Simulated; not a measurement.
# Se16La12, r2SCAN: a self-consistent calculation at fixed positions

Program: an electronic-structure code (development build), plane waves with its own PAW datasets. The cell is a slab in vacuum. It was generated, and needn't be a real material.

## Input

Lengths are in Å, energies in eV and positions fractional. Keys for the starting density, mixing and convergence are left out.

```yaml
crystal:
  lattice:
    - [7.765651, 0.0, 0.0]
    - [-2.590952, 7.319268, 0.0]
    - [0.0, 0.0, 28.88407541]
  atoms:
    - { symbol: Se, position: [0.093587, 0.132779, 0.30347137] }
    - { symbol: Se, position: [0.642494, 0.573372, 0.50952598] }
    - { symbol: Se, position: [0.097584, 0.621073, 0.45730986] }
    - { symbol: Se, position: [0.625442, 0.093303, 0.66450386] }
    - { symbol: Se, position: [0.774834, 0.119776, 0.37030051] }
    - { symbol: Se, position: [0.277477, 0.655194, 0.58238649] }
    - { symbol: Se, position: [0.36923, 0.068036, 0.48180796] }
    - { symbol: Se, position: [0.894706, 0.565547, 0.70210616] }
    - { symbol: Se, position: [0.33274, 0.866177, 0.36008262] }
    - { symbol: Se, position: [0.830591, 0.366204, 0.56734032] }
    - { symbol: Se, position: [0.323988, 0.341459, 0.40828499] }
    - { symbol: Se, position: [0.814447, 0.860312, 0.63087789] }
    - { symbol: Se, position: [0.902521, 0.087341, 0.49265885] }
    - { symbol: Se, position: [0.388293, 0.55258, 0.7057202] }
    - { symbol: Se, position: [0.794922, 0.625981, 0.37381662] }
    - { symbol: Se, position: [0.301052, 0.119501, 0.59539514] }
    - { symbol: La, position: [0.570715, 0.306186, 0.31827151] }
    - { symbol: La, position: [0.045188, 0.783976, 0.53848132] }
    - { symbol: La, position: [0.08358, 0.499176, 0.34538201] }
    - { symbol: La, position: [0.617895, 0.98914, 0.56741357] }
    - { symbol: La, position: [0.550385, 0.78602, 0.42179048] }
    - { symbol: La, position: [0.042154, 0.264521, 0.65241246] }
    - { symbol: La, position: [0.691753, 0.823678, 0.2942798] }
    - { symbol: La, position: [0.221379, 0.325493, 0.51399198] }
    - { symbol: La, position: [0.07994, 0.988517, 0.40285955] }
    - { symbol: La, position: [0.592952, 0.462255, 0.61301469] }
    - { symbol: La, position: [0.747821, 0.312621, 0.45429139] }
    - { symbol: La, position: [0.240504, 0.876457, 0.66815374] }
kpoints:
  mp_grid: { grid: [3, 3, 1], shift: [0.5, 0.5, 0.0] }
magnetization:
  spin_polarized: false
scf:
  occupations: { method: fermi_dirac }
  lower_state_search: "off"
hamiltonian:
  pseudopotentials: { kind: paw }
  xc: r2scan
efield:
  axis: 3
  dipole_correction: true
  amplitude: 0.03
basis:
  ecutwfc: 500
```

## Result

- Free energy: -162874.1651 eV per cell, -5816.9345 eV per atom (its zero depends on the PAW datasets)
- Energy extrapolated to zero smearing: -162873.9612 eV per cell
- Valence electrons: 388
- k-points at the start of the run: 5
- Spin: not polarised

Electrons near each atom are the smooth valence density's integral over a sphere (radii in Å: Se 1.40, La 1.40). The spheres may overlap, only waves up to 11 Å⁻¹ are summed, and the values aren't ionic charges.

| Atom | Electrons |
|---|---|
| Se 1 | 15.01 |
| Se 2 | 15.18 |
| Se 3 | 15.19 |
| Se 4 | 15.12 |
| Se 5 | 15.28 |
| Se 6 | 15.24 |
| Se 7 | 15.23 |
| Se 8 | 14.88 |
| Se 9 | 15.29 |
| Se 10 | 15.33 |
| Se 11 | 15.17 |
| Se 12 | 15.13 |
| Se 13 | 15.41 |
| Se 14 | 14.85 |
| Se 15 | 15.26 |
| Se 16 | 15.32 |
| La 17 | 8.13 |
| La 18 | 8.28 |
| La 19 | 8.19 |
| La 20 | 8.27 |
| La 21 | 8.22 |
| La 22 | 8.11 |
| La 23 | 8.15 |
| La 24 | 8.29 |
| La 25 | 8.29 |
| La 26 | 8.25 |
| La 27 | 8.27 |
| La 28 | 8.16 |

Long-wave Fourier components of the smooth valence density, as its integral over the cell times exp(-iG·r), in electrons:

| h k l | d, Å | Re | Im |
|---|---|---|---|
| 0 0 1 | 28.884 | -277 | 4.33 |
| 0 0 2 | 14.442 | 56.8 | -0.57 |
| 0 0 3 | 9.628 | 71.8 | -5.85 |
| 1 0 0 | 7.321 | 6.35 | 6.83 |
| 0 1 0 | 7.319 | 3.64 | -6.65 |
| 0 0 4 | 7.221 | -49.2 | 2.47 |
| 1 0 1 | 7.096 | -7.34 | -12.8 |
| 1 0 -1 | 7.096 | -1.82 | 7.78 |
| 0 1 1 | 7.095 | -16.8 | -11.9 |
| 0 1 -1 | 7.095 | 5.96 | 28.8 |
| 1 0 2 | 6.530 | 8.43 | 3.88 |
| 1 0 -2 | 6.530 | -4.54 | -16.0 |
| 0 1 2 | 6.529 | 6.85 | -4.73 |
| 0 1 -2 | 6.529 | -2.16 | -15.6 |

This state isn't known to be the ground state.
